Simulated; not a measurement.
# Ta4O5FSc, PBE: a self-consistent calculation at fixed positions

Program: an electronic-structure code (development build), plane waves with its own PAW datasets. The cell is a known structure type with other elements put in, at an estimated volume. It was generated, and needn't be a real material.

## Input

Lengths are in Å, energies in eV and positions fractional. Keys for the starting density, mixing and convergence are left out.

```yaml
crystal:
  lattice:
    - [4.010515, 0.0, 0.0]
    - [0.0, 4.010515, 0.0]
    - [0.0, 0.0, 8.0857]
  atoms:
    - { symbol: Ta, position: [0.5, 0.0, 0.0] }
    - { symbol: Ta, position: [0.0, 0.5, 0.0] }
    - { symbol: O, position: [0.0, 0.0, 0.0] }
    - { symbol: Ta, position: [0.5, 0.5, 0.2396] }
    - { symbol: Ta, position: [0.5, 0.5, 0.7604] }
    - { symbol: F, position: [0.5, 0.5, 0.5] }
    - { symbol: O, position: [0.0, 0.5, 0.252] }
    - { symbol: O, position: [0.5, 0.0, 0.252] }
    - { symbol: O, position: [0.0, 0.5, 0.748] }
    - { symbol: O, position: [0.5, 0.0, 0.748] }
    - { symbol: Sc, position: [0.0, 0.0, 0.5] }
kpoints:
  mp_grid: { grid: [5, 5, 3], shift: [0.5, 0.5, 0.0] }
magnetization:
  spin_polarized: false
scf:
  occupations: { method: methfessel_paxton, width: 0.0115 }
  lower_state_search: "off"
hamiltonian:
  pseudopotentials: { kind: paw }
  xc: pbe
basis:
  ecutwfc: 420
```

## Result

- Free energy: -45515.8097 eV per cell, -4137.8009 eV per atom (its zero depends on the PAW datasets)
- Energy extrapolated to zero smearing: -45515.8096 eV per cell
- Valence electrons: 100
- k-points at the start of the run: 12
- Spin: not polarised

Electrons near each atom are the smooth valence density's integral over a sphere (radii in Å: Ta 1.40, O 0.95, F 0.96, Sc 1.40). The spheres may overlap, only waves up to 11 Å⁻¹ are summed, and the values aren't ionic charges.

| Atom | Electrons |
|---|---|
| Ta 1 | 12.17 |
| Ta 2 | 12.17 |
| O 3 | 5.98 |
| Ta 4 | 12.05 |
| Ta 5 | 12.05 |
| F 6 | 6.77 |
| O 7 | 5.85 |
| O 8 | 5.85 |
| O 9 | 5.85 |
| O 10 | 5.85 |
| Sc 11 | 9.30 |

Long-wave Fourier components of the smooth valence density, as its integral over the cell times exp(-iG·r), in electrons:

| h k l | d, Å | Re | Im |
|---|---|---|---|
| 0 0 1 | 8.086 | 13.8 | 0.00 |
| 0 0 2 | 4.043 | -0.95 | 0.00 |
| 0 1 0 | 4.011 | -10.9 | 0.00 |
| 1 0 0 | 4.011 | -10.9 | 0.00 |
| 0 1 1 | 3.593 | 2.08 | 0.00 |
| 0 1 -1 | 3.593 | 2.08 | 0.00 |
| 1 0 1 | 3.593 | 2.08 | 0.00 |
| 1 0 -1 | 3.593 | 2.08 | 0.00 |
| 0 1 2 | 2.847 | 17.1 | 0.00 |
| 0 1 -2 | 2.847 | 17.1 | 0.00 |
| 1 0 2 | 2.847 | 17.1 | 0.00 |
| 1 0 -2 | 2.847 | 17.1 | 0.00 |
| 1 1 0 | 2.836 | -1.43 | 0.00 |
| 1 -1 0 | 2.836 | -1.43 | 0.00 |

This state isn't known to be the ground state.
